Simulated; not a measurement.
# Si4As8, a composed functional: a self-consistent calculation at fixed positions

Program: an electronic-structure code (development build), plane waves with its own PAW datasets. The cell is strained, with displaced atoms. It was generated, and needn't be a real material.

## Input

Lengths are in Å, energies in eV and positions fractional. Keys for the starting density, mixing and convergence are left out.

```yaml
crystal:
  lattice:
    - [6.100544, 0.017064, 0.143511]
    - [0.017064, 5.997589, 0.050234]
    - [0.143511, 0.050234, 6.066871]
  atoms:
    - { symbol: Si, position: [0.00794, 0.007057, 0.999269] }
    - { symbol: Si, position: [0.510319, 0.978087, 0.51682] }
    - { symbol: Si, position: [0.521658, 0.488718, 0.981293] }
    - { symbol: Si, position: [0.983903, 0.506547, 0.493695] }
    - { symbol: As, position: [0.391932, 0.383805, 0.392995] }
    - { symbol: As, position: [0.111735, 0.590266, 0.87388] }
    - { symbol: As, position: [0.929829, 0.110032, 0.613744] }
    - { symbol: As, position: [0.670331, 0.889285, 0.104434] }
    - { symbol: As, position: [0.606712, 0.5967, 0.611169] }
    - { symbol: As, position: [0.870861, 0.395262, 0.088091] }
    - { symbol: As, position: [0.089485, 0.879152, 0.380136] }
    - { symbol: As, position: [0.381811, 0.128641, 0.875021] }
kpoints:
  mp_grid: { grid: [3, 3, 3], shift: [0.5, 0.5, 0.0] }
magnetization:
  spin_polarized: false
scf:
  occupations: { method: fermi_dirac, width: 0.0629 }
  lower_state_search: "off"
hamiltonian:
  pseudopotentials: { kind: paw }
  xc: { exchange: { rpw86: 0.42, slater: 0.58 }, correlation: pbesol }
basis:
  ecutwfc: 420
```

## Result

- Free energy: -40928.1207 eV per cell, -3410.6767 eV per atom (its zero depends on the PAW datasets)
- Energy extrapolated to zero smearing: -40928.1030 eV per cell
- Valence electrons: 136
- k-points at the start of the run: 14
- Spin: not polarised

Electrons near each atom are the smooth valence density's integral over a sphere (radii in Å: Si 1.40, As 1.40). The spheres may overlap, only waves up to 11 Å⁻¹ are summed, and the values aren't ionic charges.

| Atom | Electrons |
|---|---|
| Si 1 | 3.63 |
| Si 2 | 3.23 |
| Si 3 | 3.52 |
| Si 4 | 3.44 |
| As 5 | 14.13 |
| As 6 | 14.24 |
| As 7 | 14.34 |
| As 8 | 14.13 |
| As 9 | 14.39 |
| As 10 | 14.39 |
| As 11 | 14.36 |
| As 12 | 14.15 |

Long-wave Fourier components of the smooth valence density, as its integral over the cell times exp(-iG·r), in electrons:

| h k l | d, Å | Re | Im |
|---|---|---|---|
| 1 0 0 | 6.095 | 5.68 | 2.97 |
| 0 0 1 | 6.061 | 0.28 | 4.20 |
| 0 1 0 | 5.997 | -3.29 | -2.50 |
| 1 0 1 | 4.403 | 6.66 | 4.32 |
| 0 1 1 | 4.298 | 2.90 | -4.18 |
| 1 1 0 | 4.286 | 0.90 | 3.86 |
| 1 -1 0 | 4.264 | 10.4 | -2.87 |
| 0 1 -1 | 4.228 | -4.40 | 1.01 |
| 1 0 -1 | 4.200 | -3.42 | 6.48 |
| 1 1 1 | 3.576 | -27.5 | -0.85 |
| 1 -1 1 | 3.523 | -33.3 | -0.79 |
| 1 -1 -1 | 3.453 | -30.5 | 3.18 |
| 1 1 -1 | 3.428 | -38.1 | 4.35 |
| 2 0 0 | 3.048 | 16.1 | 0.09 |

This state isn't known to be the ground state.
